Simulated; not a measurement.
# O6Nd2V2, PBE +U: a self-consistent calculation at fixed positions

Program: an electronic-structure code (development build), plane waves with its own PAW datasets. The cell is a known structure type with other elements put in, at an estimated volume. It was generated, and needn't be a real material.

## Input

Lengths are in Å, energies in eV and positions fractional. Keys for the starting density, mixing and convergence are left out.

```yaml
crystal:
  lattice:
    - [2.702538, 1.560316, 4.38546]
    - [-2.702538, 1.560316, 4.38546]
    - [0.0, -3.120621, 4.38546]
  atoms:
    - { symbol: O, position: [0.7943, 0.7057, 0.25] }
    - { symbol: O, position: [0.25, 0.7943, 0.7057] }
    - { symbol: O, position: [0.7057, 0.25, 0.7943] }
    - { symbol: O, position: [0.2057, 0.2943, 0.75] }
    - { symbol: O, position: [0.75, 0.2057, 0.2943] }
    - { symbol: O, position: [0.2943, 0.75, 0.2057] }
    - { symbol: Nd, position: [0.25, 0.25, 0.25], spin: 3.0 }
    - { symbol: Nd, position: [0.75, 0.75, 0.75], spin: -3.0 }
    - { symbol: V, position: [0.0, 0.0, 0.0], spin: -2.0 }
    - { symbol: V, position: [0.5, 0.5, 0.5], spin: 2.0 }
kpoints:
  mp_grid: { grid: [4, 4, 4], shift: [0.0, 0.0, 0.0] }
magnetization:
  spin_polarized: true
scf:
  occupations: { method: fermi_dirac, width: 0.0107 }
hamiltonian:
  pseudopotentials: { kind: paw }
  xc: pbe
  hubbard:
    sites:
      - { species: Nd, l: f, u_eff: 2.37 }
      - { species: V, l: d, u_eff: 6.11 }
    projectors: all-electron-ortho-atomic
basis:
  ecutwfc: 420
```

## Result

- Free energy: -23895.2329 eV per cell, -2389.5233 eV per atom (its zero depends on the PAW datasets)
- Energy extrapolated to zero smearing: -23895.2329 eV per cell
- Valence electrons: 90
- k-points at the start of the run: 36 (the crystal's symmetry wasn't imposed)
- Spin: collinear
- Total spin moment of the cell: about 0.0 μB

Electrons near each atom are the smooth valence density's integral over a sphere (radii in Å: O 0.95, Nd 1.40, V 1.40). The spheres may overlap, only waves up to 11 Å⁻¹ are summed, and the values aren't ionic charges. The spin moments are the program's own, from other spheres that don't overlap.

| Atom | Electrons | Spin moment, μB |
|---|---|---|
| O 1 | 5.81 | 0.00 |
| O 2 | 5.81 | 0.00 |
| O 3 | 5.81 | 0.00 |
| O 4 | 5.81 | 0.00 |
| O 5 | 5.81 | 0.00 |
| O 6 | 5.81 | 0.00 |
| Nd 7 | 11.43 | 2.92 |
| Nd 8 | 11.43 | -2.92 |
| V 9 | 13.59 | -1.46 |
| V 10 | 13.59 | 1.46 |

Long-wave Fourier components of the smooth valence density, as the integral over the cell of the density times exp(-iG·r), in electrons:

| h k l | d, Å | Re | Im |
|---|---|---|---|
| 0 1 0 | 4.410 | -0.03 | 0.00 |
| 1 0 0 | 4.410 | 0.03 | 0.00 |
| 1 1 0 | 3.814 | 11.7 | 0.00 |
| 0 1 1 | 3.814 | 11.7 | 0.00 |
| 1 0 1 | 3.814 | 11.7 | 0.00 |
| 0 1 -1 | 2.703 | 17.6 | 0.00 |
| 1 0 -1 | 2.703 | 17.6 | 0.00 |
| 1 -1 0 | 2.703 | 17.6 | 0.00 |
| 1 2 1 | 2.691 | 18.7 | 0.00 |
| 2 1 1 | 2.691 | 18.7 | 0.00 |
| 1 1 2 | 2.691 | 18.6 | 0.00 |
| 1 -1 1 | 2.304 | -0.11 | 0.00 |
| 1 -1 -1 | 2.304 | 0.11 | 0.00 |
| 1 2 0 | 2.301 | 7.78 | 0.00 |

This state isn't known to be the ground state. An open f shell has many self-consistent states, and a run often ends in a higher one.
